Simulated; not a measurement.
# AlP, r2SCAN: a self-consistent calculation at fixed positions

Program: an electronic-structure code (development build), plane waves with its own PAW datasets. The cell is a known structure type with other elements put in, then strained and with its atoms displaced. It was generated, and needn't be a real material.

## Input

Lengths are in Å, energies in eV and positions fractional. Keys for the starting density, mixing and convergence are left out.

```yaml
crystal:
  lattice:
    - [0.023813, 2.797915, 2.784331]
    - [2.841629, -0.002376, 2.810519]
    - [2.82951, 2.811984, 0.009744]
  atoms:
    - { symbol: Al, position: [0.996896, 0.019748, 0.988311] }
    - { symbol: P, position: [0.293908, 0.232039, 0.263103] }
kpoints:
  mp_grid: { grid: [6, 6, 6], shift: [0.0, 0.0, 0.0] }
magnetization:
  spin_polarized: false
scf:
  occupations: { method: fermi_dirac }
  lower_state_search: "off"
hamiltonian:
  pseudopotentials: { kind: paw }
  xc: r2scan
basis:
  ecutwfc: 500
```

## Result

- Free energy: -1300.7958 eV per cell, -650.3979 eV per atom (its zero depends on the PAW datasets)
- Energy extrapolated to zero smearing: -1300.7958 eV per cell
- Valence electrons: 8
- k-points at the start of the run: 112
- Spin: not polarised

Electrons near each atom are the smooth valence density's integral over a sphere (radii in Å: Al 1.40, P 1.39). The spheres may overlap, only waves up to 11 Å⁻¹ are summed, and the values aren't ionic charges.

| Atom | Electrons |
|---|---|
| Al 1 | 2.16 |
| P 2 | 4.69 |

Long-wave Fourier components of the smooth valence density, as the integral over the cell of the density times exp(-iG·r), in electrons:

| h k l | d, Å | Re | Im |
|---|---|---|---|
| 0 1 0 | 3.257 | 0.87 | -2.25 |
| 1 1 1 | 3.253 | 1.16 | 2.10 |
| 0 0 1 | 3.239 | 0.43 | -2.14 |
| 1 0 0 | 3.217 | -0.01 | -2.08 |
| 0 1 1 | 2.824 | -1.24 | -0.07 |
| 1 0 1 | 2.806 | -1.11 | 0.59 |
| 1 1 0 | 2.792 | -1.18 | 0.22 |
| 1 2 1 | 1.998 | 0.23 | -0.03 |
| 1 1 2 | 1.994 | 0.16 | -0.08 |
| 1 -1 0 | 1.986 | 0.11 | -0.10 |
| 0 1 -1 | 1.985 | 0.16 | 0.06 |
| 2 1 1 | 1.974 | 0.08 | -0.10 |
| 1 0 -1 | 1.973 | 0.03 | -0.03 |
| 1 2 2 | 1.707 | -0.16 | 0.13 |

This state isn't known to be the ground state.
